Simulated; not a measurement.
# K3CsI3Cl, a composed functional: a self-consistent calculation at fixed positions

Program: an electronic-structure code (development build), plane waves with its own PAW datasets. The cell is a crystal's, with a point defect. It was generated, and needn't be a real material.

## Input

Lengths are in Å, energies in eV and positions fractional. Keys for the starting density, mixing and convergence are left out.

```yaml
crystal:
  lattice:
    - [6.85873, 0.084171, 0.044307]
    - [0.084171, 6.925385, -0.037988]
    - [0.044307, -0.037988, 7.050633]
  atoms:
    - { symbol: K, position: [0.023882, 0.058621, 0.980567] }
    - { symbol: K, position: [0.435161, 0.509461, 0.032662] }
    - { symbol: Cs, position: [0.520853, 0.050563, 0.480048] }
    - { symbol: K, position: [0.060522, 0.506385, 0.502211] }
    - { symbol: I, position: [0.025733, 0.571756, 0.970462] }
    - { symbol: I, position: [0.983854, 0.924652, 0.482533] }
    - { symbol: I, position: [0.520086, 0.972381, 0.999752] }
    - { symbol: Cl, position: [0.525869, 0.541592, 0.470975] }
kpoints:
  mp_grid: { grid: [3, 3, 3], shift: [0.0, 0.5, 0.0] }
magnetization:
  spin_polarized: false
scf:
  occupations: { method: fermi_dirac, width: 0.1068 }
  lower_state_search: "off"
hamiltonian:
  pseudopotentials: { kind: paw }
  xc: { exchange: { rpbe: 0.59, b88: 0.41 }, correlation: pbesol }
basis:
  ecutwfc: 420
```

## Result

- Free energy: -34042.6285 eV per cell, -4255.3286 eV per atom (its zero depends on the PAW datasets)
- Energy extrapolated to zero smearing: -34042.6285 eV per cell
- Valence electrons: 94
- k-points at the start of the run: 14
- Spin: not polarised

Electrons near each atom are the smooth valence density's integral over a sphere (radii in Å: K 1.40, Cs 1.40, I 1.40, Cl 1.28). The spheres may overlap, only waves up to 11 Å⁻¹ are summed, and the values aren't ionic charges.

| Atom | Electrons |
|---|---|
| K 1 | 7.83 |
| K 2 | 7.89 |
| Cs 3 | 6.73 |
| K 4 | 7.86 |
| I 5 | 15.21 |
| I 6 | 15.21 |
| I 7 | 15.19 |
| Cl 8 | 6.21 |

Long-wave Fourier components of the smooth valence density, as its integral over the cell times exp(-iG·r), in electrons:

| h k l | d, Å | Re | Im |
|---|---|---|---|
| 0 0 1 | 7.050 | 9.42 | -1.40 |
| 0 1 0 | 6.923 | 7.33 | 13.9 |
| 1 0 0 | 6.857 | 9.59 | -4.09 |
| 0 1 -1 | 4.967 | -4.47 | 1.30 |
| 1 0 1 | 4.947 | -8.28 | 0.30 |
| 1 1 0 | 4.933 | -7.41 | 16.8 |
| 0 1 1 | 4.912 | -4.44 | -1.20 |
| 1 0 -1 | 4.884 | -9.14 | -9.55 |
| 1 -1 0 | 4.813 | -7.21 | 1.43 |
| 1 1 1 | 4.044 | -16.6 | -7.88 |
| 1 1 -1 | 4.039 | -16.7 | 0.15 |
| 1 -1 1 | 4.007 | -17.9 | 2.83 |
| 1 -1 -1 | 3.944 | -18.7 | 11.4 |
| 0 0 2 | 3.525 | 58.2 | 8.23 |

This state isn't known to be the ground state.
